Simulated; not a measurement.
# NdSe, PBE +U: a self-consistent calculation at fixed positions

Program: an electronic-structure code (development build), plane waves with its own PAW datasets. The cell is a known structure type with other elements put in, then strained and with its atoms displaced. It was generated, and needn't be a real material.

## Input

Lengths are in Å, energies in eV and positions fractional. Keys for the starting density, mixing and convergence are left out.

```yaml
crystal:
  lattice:
    - [-0.061981, 2.978062, 2.893982]
    - [2.882572, -0.029178, 2.861179]
    - [2.864549, 2.927236, -0.011155]
  atoms:
    - { symbol: Nd, position: [0.038664, 0.055474, 0.931851] }
    - { symbol: Se, position: [0.481596, 0.463323, 0.503851] }
kpoints:
  mp_grid: { grid: [5, 5, 5], shift: [0.5, 0.0, 0.0] }
magnetization:
  spin_polarized: true
scf:
  occupations: { method: fermi_dirac, width: 0.0287 }
hamiltonian:
  pseudopotentials: { kind: paw }
  xc: pbe
  hubbard: { projectors: atomic, sites: [{ species: Nd, l: f, u_eff: 2.18 }] }
basis:
  ecutwfc: 420
```

## Result

- Free energy: -12802.4797 eV per cell, -6401.2398 eV per atom (its zero depends on the PAW datasets)
- Energy extrapolated to zero smearing: -12802.4763 eV per cell
- Valence electrons: 30
- k-points at the start of the run: 63
- Spin: collinear
- Total spin moment of the cell: about 3.8 μB

Electrons near each atom are the smooth valence density's integral over a sphere (radii in Å: Nd 1.40, Se 1.40). The spheres may overlap, only waves up to 11 Å⁻¹ are summed, and the values aren't ionic charges. The spin moments are the program's own, from other spheres that don't overlap.

| Atom | Electrons | Spin moment, μB |
|---|---|---|
| Nd 1 | 11.78 | 3.34 |
| Se 2 | 15.36 | -0.03 |

Eigenvalues of the Hubbard occupation matrices (spin up; spin down):

- Nd 1 4f: 0.01 0.02 0.02 0.58 0.97 0.98 0.98; 0.00 0.01 0.01 0.01 0.01 0.01 0.02

Long-wave Fourier components of the smooth valence density, as the integral over the cell of the density times exp(-iG·r), in electrons:

| h k l | d, Å | Re | Im |
|---|---|---|---|
| 1 0 0 | 3.425 | -4.29 | -3.24 |
| 0 1 0 | 3.373 | -4.30 | -5.31 |
| 0 0 1 | 3.348 | -4.85 | 3.44 |
| 1 1 1 | 3.329 | -3.67 | -4.93 |
| 1 0 1 | 2.966 | 17.3 | 2.21 |
| 0 1 1 | 2.904 | 16.9 | 2.70 |
| 1 1 0 | 2.883 | 15.2 | 0.12 |
| 1 -1 0 | 2.104 | 11.8 | -0.56 |
| 2 1 1 | 2.075 | 10.5 | 2.03 |
| 1 0 -1 | 2.061 | 10.6 | -1.03 |
| 0 1 -1 | 2.060 | 10.2 | -0.41 |
| 1 1 2 | 2.047 | 11.0 | 3.25 |
| 1 2 1 | 2.030 | 9.62 | 2.50 |
| 2 0 1 | 1.800 | -4.37 | -1.59 |

This state isn't known to be the ground state. An open f shell has many self-consistent states, and a run often ends in a higher one.
